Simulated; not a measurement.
# Cs2KF6V, r2SCAN: a self-consistent calculation at fixed positions

Program: an electronic-structure code (development build), plane waves with its own PAW datasets. The cell is a known structure type with other elements put in, at an estimated volume. It was generated, and needn't be a real material.

## Input

Lengths are in Å, energies in eV and positions fractional. Keys for the starting density, mixing and convergence are left out.

```yaml
crystal:
  lattice:
    - [0.0, 4.521309, 4.521309]
    - [4.521309, 0.0, 4.521309]
    - [4.521309, 4.521309, 0.0]
  atoms:
    - { symbol: Cs, position: [0.25, 0.25, 0.25] }
    - { symbol: Cs, position: [0.75, 0.75, 0.75] }
    - { symbol: K, position: [0.5, 0.5, 0.5] }
    - { symbol: F, position: [0.78, 0.22, 0.22] }
    - { symbol: F, position: [0.22, 0.78, 0.22] }
    - { symbol: F, position: [0.22, 0.78, 0.78] }
    - { symbol: F, position: [0.78, 0.22, 0.78] }
    - { symbol: F, position: [0.22, 0.22, 0.78] }
    - { symbol: F, position: [0.78, 0.78, 0.22] }
    - { symbol: V, position: [0.0, 0.0, 0.0] }
kpoints:
  mp_grid: { grid: [4, 4, 4], shift: [0.0, 0.0, 0.0] }
magnetization:
  spin_polarized: false
scf:
  occupations: { method: fermi_dirac }
  lower_state_search: "off"
hamiltonian:
  pseudopotentials: { kind: paw }
  xc: r2scan
basis:
  ecutwfc: 500
```

## Result

- Free energy: -20703.2097 eV per cell, -2070.3210 eV per atom (its zero depends on the PAW datasets)
- Energy extrapolated to zero smearing: -20703.0202 eV per cell
- Valence electrons: 82
- k-points at the start of the run: 8
- Spin: not polarised

Electrons near each atom are the smooth valence density's integral over a sphere (radii in Å: Cs 1.40, K 1.40, F 0.96, V 1.40). The spheres may overlap, only waves up to 11 Å⁻¹ are summed, and the values aren't ionic charges.

| Atom | Electrons |
|---|---|
| Cs 1 | 6.69 |
| Cs 2 | 6.69 |
| K 3 | 7.91 |
| F 4 | 6.73 |
| F 5 | 6.73 |
| F 6 | 6.73 |
| F 7 | 6.73 |
| F 8 | 6.73 |
| F 9 | 6.73 |
| V 10 | 12.55 |

Long-wave Fourier components of the smooth valence density, as its integral over the cell times exp(-iG·r), in electrons:

| h k l | d, Å | Re | Im |
|---|---|---|---|
| 0 0 1 | 5.221 | 11.0 | 0.00 |
| 0 1 0 | 5.221 | 11.0 | 0.00 |
| 1 0 0 | 5.221 | 11.0 | 0.00 |
| 1 1 1 | 5.221 | 11.0 | 0.00 |
| 0 1 1 | 4.521 | 19.9 | 0.00 |
| 1 0 1 | 4.521 | 19.9 | 0.00 |
| 1 1 0 | 4.521 | 19.9 | 0.00 |
| 0 1 -1 | 3.197 | 10.8 | 0.00 |
| 1 0 -1 | 3.197 | 10.8 | 0.00 |
| 1 1 2 | 3.197 | 10.8 | 0.00 |
| 1 2 1 | 3.197 | 10.8 | 0.00 |
| 1 -1 0 | 3.197 | 10.8 | 0.00 |
| 2 1 1 | 3.197 | 10.8 | 0.00 |
| 0 1 2 | 2.727 | 1.33 | 0.00 |

This state isn't known to be the ground state.
